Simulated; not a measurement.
# La4Mg2InGe4, PBEsol: a self-consistent calculation at fixed positions

Program: an electronic-structure code (development build), plane waves with its own PAW datasets. The cell is a known structure type with other elements put in, at an estimated volume, with no exact symmetry. It was generated, and needn't be a real material.

## Input

Lengths are in Å, energies in eV and positions fractional. Keys for the starting density, mixing and convergence are left out.

```yaml
crystal:
  lattice:
    - [0.03028221, 4.37131477, 0.04397412]
    - [7.68211456, -2.13001433, -0.18734553]
    - [2.25640992, -0.05493727, -6.7549646]
  atoms:
    - { symbol: La, position: [0.339947, 0.694753, 0.947707] }
    - { symbol: La, position: [0.652544, 0.30893, 0.057199] }
    - { symbol: La, position: [0.594384, 0.176687, 0.621144] }
    - { symbol: La, position: [0.409023, 0.833504, 0.371438] }
    - { symbol: Mg, position: [0.21325, 0.433874, 0.375682] }
    - { symbol: Mg, position: [0.781468, 0.560811, 0.628533] }
    - { symbol: In, position: [0.994423, 0.999425, 0.002404] }
    - { symbol: Ge, position: [0.066877, 0.129628, 0.338582] }
    - { symbol: Ge, position: [0.926949, 0.869626, 0.653797] }
    - { symbol: Ge, position: [0.219088, 0.425076, 0.714662] }
    - { symbol: Ge, position: [0.801353, 0.578763, 0.280637] }
kpoints:
  mp_grid: { grid: [4, 3, 3], shift: [0.5, 0.0, 0.5] }
magnetization:
  spin_polarized: false
scf:
  occupations: { method: methfessel_paxton, width: 0.0324 }
  lower_state_search: "off"
hamiltonian:
  pseudopotentials: { kind: paw }
  xc: pbesol
basis:
  ecutwfc: 420
```

## Result

- Free energy: -51013.1731 eV per cell, -4637.5612 eV per atom (its zero depends on the PAW datasets)
- Energy extrapolated to zero smearing: -51013.1732 eV per cell
- Valence electrons: 133
- k-points at the start of the run: 18
- Spin: not polarised

Electrons near each atom are the smooth valence density's integral over a sphere (radii in Å: La 1.40, Mg 1.40, In 1.40, Ge 1.40). The spheres may overlap, only waves up to 11 Å⁻¹ are summed, and the values aren't ionic charges.

| Atom | Electrons |
|---|---|
| La 1 | 8.38 |
| La 2 | 8.39 |
| La 3 | 8.42 |
| La 4 | 8.42 |
| Mg 5 | 9.67 |
| Mg 6 | 9.67 |
| In 7 | 11.58 |
| Ge 8 | 13.29 |
| Ge 9 | 13.25 |
| Ge 10 | 13.33 |
| Ge 11 | 13.33 |

Long-wave Fourier components of the smooth valence density, as its integral over the cell times exp(-iG·r), in electrons:

| h k l | d, Å | Re | Im |
|---|---|---|---|
| 0 1 0 | 7.247 | -8.43 | -0.13 |
| 0 0 1 | 6.704 | -16.7 | -0.96 |
| 0 1 1 | 6.041 | 3.01 | -0.47 |
| 0 1 -1 | 4.257 | 11.5 | 1.37 |
| 1 0 0 | 4.208 | 21.9 | 0.38 |
| 1 -1 0 | 4.161 | 20.3 | -0.12 |
| 0 2 1 | 3.763 | -22.8 | -0.62 |
| 1 -1 -1 | 3.736 | -1.84 | -1.15 |
| 1 0 1 | 3.696 | -3.71 | -1.61 |
| 0 2 0 | 3.624 | 16.5 | 0.70 |
| 0 1 2 | 3.530 | 18.6 | 0.64 |
| 1 0 -1 | 3.445 | -5.39 | 1.71 |
| 1 -1 1 | 3.364 | -6.80 | 0.89 |
| 0 0 2 | 3.352 | -11.8 | -1.43 |

This state isn't known to be the ground state.
